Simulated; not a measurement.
# Si2GaOIn, r2SCANh: a self-consistent calculation at fixed positions

Program: an electronic-structure code (development build), plane waves with its own PAW datasets. The cell is a crystal's, with a point defect. It was generated, and needn't be a real material.

## Input

Lengths are in Å, energies in eV and positions fractional. Keys for the starting density, mixing and convergence are left out.

```yaml
crystal:
  lattice:
    - [4.345469, 0.025532, -0.063794]
    - [0.025532, 4.420178, 0.049758]
    - [-0.063794, 0.049758, 4.345803]
  atoms:
    - { symbol: Si, position: [0.557083, 0.487626, 0.010076] }
    - { symbol: Si, position: [0.966375, 0.520948, 0.490163] }
    - { symbol: Ga, position: [0.512034, 0.00813, 0.509888] }
    - { symbol: O, position: [0.49124, 0.516485, 0.493721] }
    - { symbol: In, position: [0.020153, 0.028332, 0.006338] }
kpoints:
  mp_grid: { grid: [3, 3, 3], shift: [0, 0, 0] }
magnetization:
  spin_polarized: false
scf:
  occupations: { method: fermi_dirac }
hamiltonian:
  pseudopotentials: { kind: paw }
  xc: r2scanh
basis:
  ecutwfc: 500
```

## Result

The hybrid ran on the mesh above. Its free energy and density were then corrected to a 4×4×4 mesh, by adding the change that an r2SCAN run showed between the two meshes.

- Free energy: -11244.0713 eV per cell, -2248.8143 eV per atom (its zero depends on the PAW datasets)
- Valence electrons: 40
- k-points at the start of the run: 14
- Spin: not polarised

Electrons near each atom are the smooth valence density's integral over a sphere (radii in Å: Si 1.40, Ga 1.40, O 0.95, In 1.40). The spheres may overlap, only waves up to 11 Å⁻¹ are summed, and the values aren't ionic charges.

| Atom | Electrons |
|---|---|
| Si 1 | 3.07 |
| Si 2 | 3.10 |
| Ga 3 | 11.89 |
| O 4 | 5.71 |
| In 5 | 11.43 |

Long-wave Fourier components of the smooth valence density, as its integral over the cell times exp(-iG·r), in electrons:

| h k l | d, Å | Re | Im |
|---|---|---|---|
| 0 1 0 | 4.419 | 10.9 | -1.64 |
| 1 0 0 | 4.344 | -5.99 | 0.46 |
| 0 0 1 | 4.343 | -6.01 | -0.19 |
| 0 1 1 | 3.134 | 2.91 | -1.03 |
| 1 0 -1 | 3.118 | 19.3 | -0.56 |
| 1 1 0 | 3.117 | 2.69 | -1.79 |
| 1 -1 0 | 3.079 | 2.86 | 0.50 |
| 0 1 -1 | 3.063 | 2.81 | -2.14 |
| 1 0 1 | 3.027 | 19.0 | -1.95 |
| 1 -1 -1 | 2.557 | 11.7 | 0.36 |
| 1 1 -1 | 2.538 | 11.4 | -1.97 |
| 1 1 1 | 2.526 | 11.0 | -3.76 |
| 1 -1 1 | 2.469 | 11.2 | -1.44 |
| 0 2 0 | 2.209 | 16.2 | -3.40 |

This state isn't known to be the ground state.
